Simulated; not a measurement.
# Cu2N2, LDA: a self-consistent calculation at fixed positions

Program: an electronic-structure code (development build), plane waves with its own PAW datasets. The cell is a known structure type with other elements put in, at an estimated volume. It was generated, and needn't be a real material.

## Input

Lengths are in Å, energies in eV and positions fractional. Keys for the starting density, mixing and convergence are left out.

```yaml
crystal:
  lattice:
    - [2.32464243, 1.70363831, 0.0]
    - [2.32464243, -1.70363831, 0.0]
    - [0.84062847, 0.0, -5.03421694]
  atoms:
    - { symbol: Cu, position: [0.5, 0.0, 0.0] }
    - { symbol: Cu, position: [0.0, 0.5, 0.5] }
    - { symbol: "N", position: [0.916, 0.084, 0.25] }
    - { symbol: "N", position: [0.084, 0.916, 0.75] }
kpoints:
  mp_grid: { grid: [7, 7, 4], shift: [0.0, 0.0, 0.0] }
magnetization:
  spin_polarized: false
scf:
  occupations: { method: cold, width: 0.0125 }
  lower_state_search: "off"
hamiltonian:
  pseudopotentials: { kind: paw }
  xc: lda
basis:
  ecutwfc: 420
```

## Result

- Free energy: -13855.8080 eV per cell, -3463.9520 eV per atom (its zero depends on the PAW datasets)
- Energy extrapolated to zero smearing: -13855.8081 eV per cell
- Valence electrons: 48
- k-points at the start of the run: 60
- Spin: not polarised

Electrons near each atom are the smooth valence density's integral over a sphere (radii in Å: Cu 1.40, N 1.02). The spheres may overlap, only waves up to 11 Å⁻¹ are summed, and the values aren't ionic charges.

| Atom | Electrons |
|---|---|
| Cu 1 | 19.27 |
| Cu 2 | 19.27 |
| N 3 | 4.76 |
| N 4 | 4.76 |

Long-wave Fourier components of the smooth valence density, as its integral over the cell times exp(-iG·r), in electrons:

| h k l | d, Å | Re | Im |
|---|---|---|---|
| 0 1 0 | 2.735 | 5.27 | 0.00 |
| 1 0 0 | 2.735 | 5.27 | 0.00 |
| 0 0 2 | 2.517 | 20.8 | 0.00 |
| 0 1 1 | 2.509 | 23.6 | 0.00 |
| 1 0 1 | 2.509 | -23.6 | 0.00 |
| 1 0 -1 | 2.310 | -27.6 | 0.00 |
| 0 1 -1 | 2.310 | 27.6 | 0.00 |
| 1 1 0 | 2.293 | -20.0 | 0.00 |
| 1 0 2 | 1.950 | -3.32 | 0.00 |
| 0 1 2 | 1.950 | -3.32 | 0.00 |
| 1 1 2 | 1.854 | -24.7 | 0.00 |
| 0 1 -2 | 1.768 | -2.71 | 0.00 |
| 1 0 -2 | 1.768 | -2.71 | 0.00 |
| 1 -1 0 | 1.704 | -18.2 | 0.00 |

This state isn't known to be the ground state.
